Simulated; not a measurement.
# Pt4Ti, PBE with spin-orbit coupling: a self-consistent calculation at fixed positions

Program: an electronic-structure code (development build), plane waves with its own PAW datasets. The cell is a known structure type with other elements put in, then strained and with its atoms displaced. It was generated, and needn't be a real material.

## Input

Lengths are in Å, energies in eV and positions fractional. Keys for the starting density, mixing and convergence are left out.

```yaml
crystal:
  lattice:
    - [2.56753, 4.169978, -0.021613]
    - [2.55594, -4.163021, 0.097136]
    - [-0.06554, 0.061863, -4.274312]
  atoms:
    - { symbol: Pt, position: [0.489741, 0.006684, 0.512115] }
    - { symbol: Pt, position: [0.994034, 0.474628, 0.556229] }
    - { symbol: Ti, position: [0.994413, 0.998737, 0.004646] }
    - { symbol: Pt, position: [0.336468, 0.65419, 0.998028] }
    - { symbol: Pt, position: [0.677409, 0.33688, 0.988793] }
kpoints:
  mp_grid: { grid: [4, 4, 4], shift: [0.5, 0.5, 0.5] }
magnetization:
  noncollinear: true
  spin_orbit: true
scf:
  occupations: { method: fermi_dirac, width: 0.0299 }
hamiltonian:
  pseudopotentials: { kind: paw_fr }
  xc: pbe
basis:
  ecutwfc: 420
```

## Result

- Free energy: -52729.7730 eV per cell, -10545.9546 eV per atom (its zero depends on the PAW datasets)
- Energy extrapolated to zero smearing: -52729.7677 eV per cell
- Valence electrons: 84
- k-points at the start of the run: 32
- Spin: spinor wavefunctions, with every site's spin moment under 0.01 μB

Electrons near each atom are the smooth valence density's integral over a sphere (radii in Å: Pt 1.40, Ti 1.40). The spheres may overlap, only waves up to 11 Å⁻¹ are summed, and the values aren't ionic charges.

| Atom | Electrons |
|---|---|
| Pt 1 | 17.19 |
| Pt 2 | 17.37 |
| Ti 3 | 10.55 |
| Pt 4 | 17.18 |
| Pt 5 | 17.32 |

Long-wave Fourier components of the smooth valence density, as its integral over the cell times exp(-iG·r), in electrons:

| h k l | d, Å | Re | Im |
|---|---|---|---|
| 1 0 0 | 4.370 | -4.35 | 0.52 |
| 0 1 0 | 4.356 | -5.96 | -3.16 |
| 0 0 1 | 4.272 | 9.85 | 6.73 |
| 1 -1 0 | 4.165 | -31.2 | 1.40 |
| 0 1 -1 | 3.114 | -6.68 | 5.57 |
| 1 0 -1 | 3.071 | -1.86 | -1.35 |
| 1 0 1 | 3.038 | -3.15 | 3.35 |
| 1 -1 1 | 3.026 | 17.9 | -4.35 |
| 0 1 1 | 2.990 | -4.04 | -1.75 |
| 1 -1 -1 | 2.940 | 17.1 | 5.99 |
| 1 1 0 | 2.561 | 6.25 | -2.04 |
| 2 -1 0 | 2.445 | 22.8 | 0.55 |
| 1 -2 0 | 2.438 | 22.5 | -5.22 |
| 1 1 -1 | 2.226 | 34.4 | 4.26 |

This state isn't known to be the ground state.
